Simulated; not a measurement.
# Li3TbTl2, r2SCAN: a self-consistent calculation at fixed positions

Program: an electronic-structure code (development build), plane waves with its own PAW datasets. The cell is a known structure type with other elements put in, at an estimated volume. It was generated, and needn't be a real material.

## Input

Lengths are in Å, energies in eV and positions fractional. Keys for the starting density, mixing and convergence are left out.

```yaml
crystal:
  lattice:
    - [4.50754991, 0.0, 0.0]
    - [-2.25377495, 3.90365637, 0.0]
    - [0.0, 0.0, 7.13621267]
  atoms:
    - { symbol: Li, position: [0.3333, 0.6667, 0.647] }
    - { symbol: Li, position: [0.6667, 0.3333, 0.353] }
    - { symbol: Li, position: [0.0, 0.0, 0.5] }
    - { symbol: Tb, position: [0.0, 0.0, 0.0] }
    - { symbol: Tl, position: [0.3333, 0.6667, 0.24492] }
    - { symbol: Tl, position: [0.6667, 0.3333, 0.75508] }
kpoints:
  mp_grid: { grid: [5, 5, 3], shift: [0.0, 0.0, 0.5] }
magnetization:
  spin_polarized: false
scf:
  occupations: { method: fermi_dirac }
  lower_state_search: standard
hamiltonian:
  pseudopotentials: { kind: paw }
  xc: r2scan
basis:
  ecutwfc: 500
```

## Result

- Free energy: -33485.4439 eV per cell, -5580.9073 eV per atom (its zero depends on the PAW datasets)
- Energy extrapolated to zero smearing: -33485.3274 eV per cell
- Valence electrons: 54
- k-points at the start of the run: 24
- Spin: not polarised

Electrons near each atom are the smooth valence density's integral over a sphere (radii in Å: Li 1.40, Tb 1.40, Tl 1.40). The spheres may overlap, only waves up to 11 Å⁻¹ are summed, and the values aren't ionic charges.

| Atom | Electrons |
|---|---|
| Li 1 | 2.81 |
| Li 2 | 2.81 |
| Li 3 | 2.62 |
| Tb 4 | 16.75 |
| Tl 5 | 11.46 |
| Tl 6 | 11.46 |

Long-wave Fourier components of the smooth valence density, as its integral over the cell times exp(-iG·r), in electrons:

| h k l | d, Å | Re | Im |
|---|---|---|---|
| 0 0 1 | 7.136 | 11.9 | 0.00 |
| 1 0 0 | 3.904 | 4.91 | 0.00 |
| 0 1 0 | 3.904 | 4.91 | 0.00 |
| 1 -1 0 | 3.904 | 4.90 | 0.00 |
| 0 0 2 | 3.568 | -2.43 | 0.00 |
| 1 0 1 | 3.425 | 0.72 | 0.00 |
| 1 0 -1 | 3.425 | 22.5 | 0.00 |
| 0 1 1 | 3.425 | 22.5 | 0.00 |
| 0 1 -1 | 3.425 | 0.72 | 0.00 |
| 1 -1 1 | 3.425 | 22.5 | 0.00 |
| 1 -1 -1 | 3.425 | 0.74 | 0.00 |
| 0 1 2 | 2.634 | 21.9 | 0.00 |
| 0 1 -2 | 2.634 | 14.9 | 0.00 |
| 1 0 2 | 2.634 | 14.9 | 0.00 |

This state isn't known to be the ground state.
